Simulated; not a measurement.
# Nb7O24K8, LDA +U: a self-consistent calculation at fixed positions

Program: an electronic-structure code (development build), plane waves with its own PAW datasets. The cell is a crystal's, with a point defect. It was generated, and needn't be a real material.

## Input

Lengths are in Å, energies in eV and positions fractional. Keys for the starting density, mixing and convergence are left out.

```yaml
crystal:
  lattice:
    - [8.03309596, 0.0, 0.0]
    - [0.0, 8.03309596, 0.0]
    - [0.0, 0.0, 8.03309596]
  atoms:
    - { symbol: Nb, position: [0.0, 0.0, 0.5] }
    - { symbol: Nb, position: [0.0, 0.5, 0.0] }
    - { symbol: Nb, position: [0.0, 0.5, 0.5] }
    - { symbol: Nb, position: [0.509321697, 0.0, 0.0] }
    - { symbol: Nb, position: [0.5, 0.0, 0.5] }
    - { symbol: Nb, position: [0.5, 0.5, 0.0] }
    - { symbol: Nb, position: [0.5, 0.5, 0.5] }
    - { symbol: O, position: [0.25, 0.0, 0.0], spin: 1.0 }
    - { symbol: O, position: [0.25, 0.0, 0.5] }
    - { symbol: O, position: [0.25, 0.5, 0.0] }
    - { symbol: O, position: [0.25, 0.5, 0.5] }
    - { symbol: O, position: [0.75, 0.0, 0.0] }
    - { symbol: O, position: [0.75, 0.0, 0.5] }
    - { symbol: O, position: [0.75, 0.5, 0.0] }
    - { symbol: O, position: [0.75, 0.5, 0.5] }
    - { symbol: O, position: [0.0, 0.25, 0.0] }
    - { symbol: O, position: [0.0, 0.25, 0.5] }
    - { symbol: O, position: [0.0, 0.75, 0.0] }
    - { symbol: O, position: [0.0, 0.75, 0.5] }
    - { symbol: O, position: [0.5, 0.25, 0.0] }
    - { symbol: O, position: [0.5, 0.25, 0.5] }
    - { symbol: O, position: [0.5, 0.75, 0.0] }
    - { symbol: O, position: [0.5, 0.75, 0.5] }
    - { symbol: O, position: [0.0, 0.0, 0.25], spin: 1.0 }
    - { symbol: O, position: [0.0, 0.0, 0.75], spin: 1.0 }
    - { symbol: O, position: [0.0, 0.5, 0.25] }
    - { symbol: O, position: [0.0, 0.5, 0.75] }
    - { symbol: O, position: [0.5, 0.0, 0.25] }
    - { symbol: O, position: [0.5, 0.0, 0.75] }
    - { symbol: O, position: [0.5, 0.5, 0.25] }
    - { symbol: O, position: [0.5, 0.5, 0.75] }
    - { symbol: K, position: [0.25, 0.25, 0.25] }
    - { symbol: K, position: [0.25, 0.25, 0.75] }
    - { symbol: K, position: [0.25, 0.75, 0.25] }
    - { symbol: K, position: [0.25, 0.75, 0.75] }
    - { symbol: K, position: [0.75, 0.25, 0.25] }
    - { symbol: K, position: [0.75, 0.25, 0.75] }
    - { symbol: K, position: [0.75, 0.75, 0.25] }
    - { symbol: K, position: [0.75, 0.75, 0.75] }
kpoints:
  mp_grid: { grid: [3, 3, 3], shift: [0.0, 0.0, 0.0] }
magnetization:
  spin_polarized: true
scf:
  occupations: { method: gaussian, width: 0.0212 }
hamiltonian:
  pseudopotentials: { kind: paw }
  xc: lda
  hubbard:
    projectors: all-electron-ortho-atomic
    sites: [{ species: O, l: p, u_eff: 8.96 }]
basis:
  ecutwfc: 420
total_charge: -2
```

## Result

- Free energy: -56323.0229 eV per cell, -1444.1801 eV per atom (its zero depends on the PAW datasets)
- Energy extrapolated to zero smearing: -56323.0217 eV per cell
- Valence electrons: 309
- k-points at the start of the run: 14 (the crystal's symmetry wasn't imposed)
- Spin: collinear

Electrons near each atom are the smooth valence density's integral over a sphere (radii in Å: Nb 1.40, O 0.95, K 1.40). The spheres may overlap, only waves up to 11 Å⁻¹ are summed, and the values aren't ionic charges. The spin moments are the program's own, from other spheres that don't overlap.

| Atom | Electrons | Spin moment, μB |
|---|---|---|
| Nb 1 | 11.79 | -0.24 |
| Nb 2 | 11.79 | -0.24 |
| Nb 3 | 11.69 | -0.05 |
| Nb 4 | 11.82 | -0.23 |
| Nb 5 | 11.68 | -0.04 |
| Nb 6 | 11.68 | -0.04 |
| Nb 7 | 11.68 | 0.00 |
| O 8 | 5.47 | 0.80 |
| O 9 | 5.84 | 0.00 |
| O 10 | 5.84 | 0.01 |
| O 11 | 5.84 | 0.00 |
| O 12 | 5.56 | 0.61 |
| O 13 | 5.84 | 0.00 |
| O 14 | 5.84 | 0.01 |
| O 15 | 5.84 | 0.00 |
| O 16 | 5.49 | 0.75 |
| O 17 | 5.84 | 0.01 |
| O 18 | 5.49 | 0.75 |
| O 19 | 5.84 | 0.01 |
| O 20 | 5.84 | 0.00 |
| O 21 | 5.84 | 0.00 |
| O 22 | 5.84 | 0.00 |
| O 23 | 5.84 | 0.00 |
| O 24 | 5.49 | 0.75 |
| O 25 | 5.49 | 0.75 |
| O 26 | 5.84 | 0.00 |
| O 27 | 5.84 | 0.00 |
| O 28 | 5.84 | 0.00 |
| O 29 | 5.84 | 0.00 |
| O 30 | 5.84 | 0.00 |
| O 31 | 5.84 | 0.00 |
| K 32 | 7.91 | 0.01 |
| K 33 | 7.92 | 0.00 |
| K 34 | 7.91 | 0.01 |
| K 35 | 7.91 | 0.01 |
| K 36 | 7.91 | 0.00 |
| K 37 | 7.91 | 0.01 |
| K 38 | 7.92 | 0.00 |
| K 39 | 7.91 | 0.00 |

Long-wave Fourier components of the smooth valence density, as its integral over the cell times exp(-iG·r), in electrons:

| h k l | d, Å | Re | Im |
|---|---|---|---|
| 0 0 1 | 8.033 | -11.4 | 0.00 |
| 0 1 0 | 8.033 | -11.4 | 0.00 |
| 1 0 0 | 8.033 | -11.5 | 0.68 |
| 0 1 1 | 5.680 | -10.1 | 0.00 |
| 0 1 -1 | 5.680 | -10.2 | 0.00 |
| 1 0 1 | 5.680 | -10.2 | 0.62 |
| 1 0 -1 | 5.680 | -10.3 | 0.62 |
| 1 1 0 | 5.680 | -10.3 | 0.62 |
| 1 -1 0 | 5.680 | -10.2 | 0.62 |
| 1 1 1 | 4.638 | -9.09 | 0.56 |
| 1 1 -1 | 4.638 | -9.13 | 0.58 |
| 1 -1 1 | 4.638 | -9.09 | 0.58 |
| 1 -1 -1 | 4.638 | -9.09 | 0.56 |
| 0 0 2 | 4.016 | 50.5 | 0.00 |

This state isn't known to be the ground state.
